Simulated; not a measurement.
# Ho2Be2O4H4, PBE: a self-consistent calculation at fixed positions

Program: an electronic-structure code (development build), plane waves with its own PAW datasets. The cell is a known structure type with other elements put in, then strained and with its atoms displaced. It was generated, and needn't be a real material.

## Input

Lengths are in Å, energies in eV and positions fractional. Keys for the starting density, mixing and convergence are left out.

```yaml
crystal:
  lattice:
    - [5.541925, 0.170663, -0.131744]
    - [0.099496, 3.260162, -0.027555]
    - [-1.864426, -0.1014, 5.651347]
  atoms:
    - { symbol: Ho, position: [0.265324, 0.249861, 0.117208] }
    - { symbol: Ho, position: [0.71544, 0.734327, 0.882271] }
    - { symbol: Be, position: [0.246549, 0.768624, 0.429787] }
    - { symbol: Be, position: [0.752131, 0.247242, 0.566739] }
    - { symbol: O, position: [0.111374, 0.763388, 0.908076] }
    - { symbol: O, position: [0.901961, 0.253012, 0.095758] }
    - { symbol: H, position: [0.108638, 0.744029, 0.763966] }
    - { symbol: H, position: [0.875712, 0.25964, 0.234942] }
    - { symbol: O, position: [0.57995, 0.75745, 0.167726] }
    - { symbol: O, position: [0.452863, 0.243083, 0.837083] }
    - { symbol: H, position: [0.652963, 0.748042, 0.309335] }
    - { symbol: H, position: [0.355918, 0.238816, 0.703684] }
kpoints:
  mp_grid: { grid: [4, 6, 3], shift: [0.5, 0.0, 0.5] }
magnetization:
  spin_polarized: false
scf:
  occupations: { method: fermi_dirac }
  lower_state_search: "off"
hamiltonian:
  pseudopotentials: { kind: paw }
  xc: pbe
basis:
  ecutwfc: 420
```

## Result

- Free energy: -25146.3131 eV per cell, -2095.5261 eV per atom (its zero depends on the PAW datasets)
- Energy extrapolated to zero smearing: -25145.7613 eV per cell
- Valence electrons: 74
- k-points at the start of the run: 36
- Spin: not polarised

Electrons near each atom are the smooth valence density's integral over a sphere (radii in Å: Ho 1.40, Be 1.31, O 0.95, H 0.66). The spheres may overlap, only waves up to 11 Å⁻¹ are summed, and the values aren't ionic charges.

| Atom | Electrons |
|---|---|
| Ho 1 | 19.85 |
| Ho 2 | 19.84 |
| Be 3 | 1.59 |
| Be 4 | 1.56 |
| O 5 | 6.17 |
| O 6 | 6.16 |
| H 7 | 1.42 |
| H 8 | 1.30 |
| O 9 | 6.13 |
| O 10 | 6.17 |
| H 11 | 1.63 |
| H 12 | 1.67 |

Long-wave Fourier components of the smooth valence density, as its integral over the cell times exp(-iG·r), in electrons:

| h k l | d, Å | Re | Im |
|---|---|---|---|
| 0 0 1 | 5.605 | 38.7 | -0.17 |
| 1 0 0 | 5.216 | -6.71 | 0.42 |
| 1 0 -1 | 4.679 | 12.9 | 1.69 |
| 1 0 1 | 3.306 | -13.1 | -1.78 |
| 0 1 0 | 3.255 | -0.65 | -0.07 |
| 1 0 -2 | 2.908 | 23.7 | 1.45 |
| 0 1 -1 | 2.833 | 14.0 | 0.43 |
| 1 1 0 | 2.830 | -23.2 | -2.95 |
| 0 0 2 | 2.803 | 0.24 | 0.12 |
| 0 1 1 | 2.797 | -14.9 | -0.79 |
| 1 1 -1 | 2.750 | -7.84 | -3.34 |
| 2 0 -1 | 2.742 | -17.1 | -4.23 |
| 1 -1 0 | 2.698 | 22.6 | -0.23 |
| 2 0 0 | 2.608 | -16.2 | -4.10 |

This state isn't known to be the ground state.
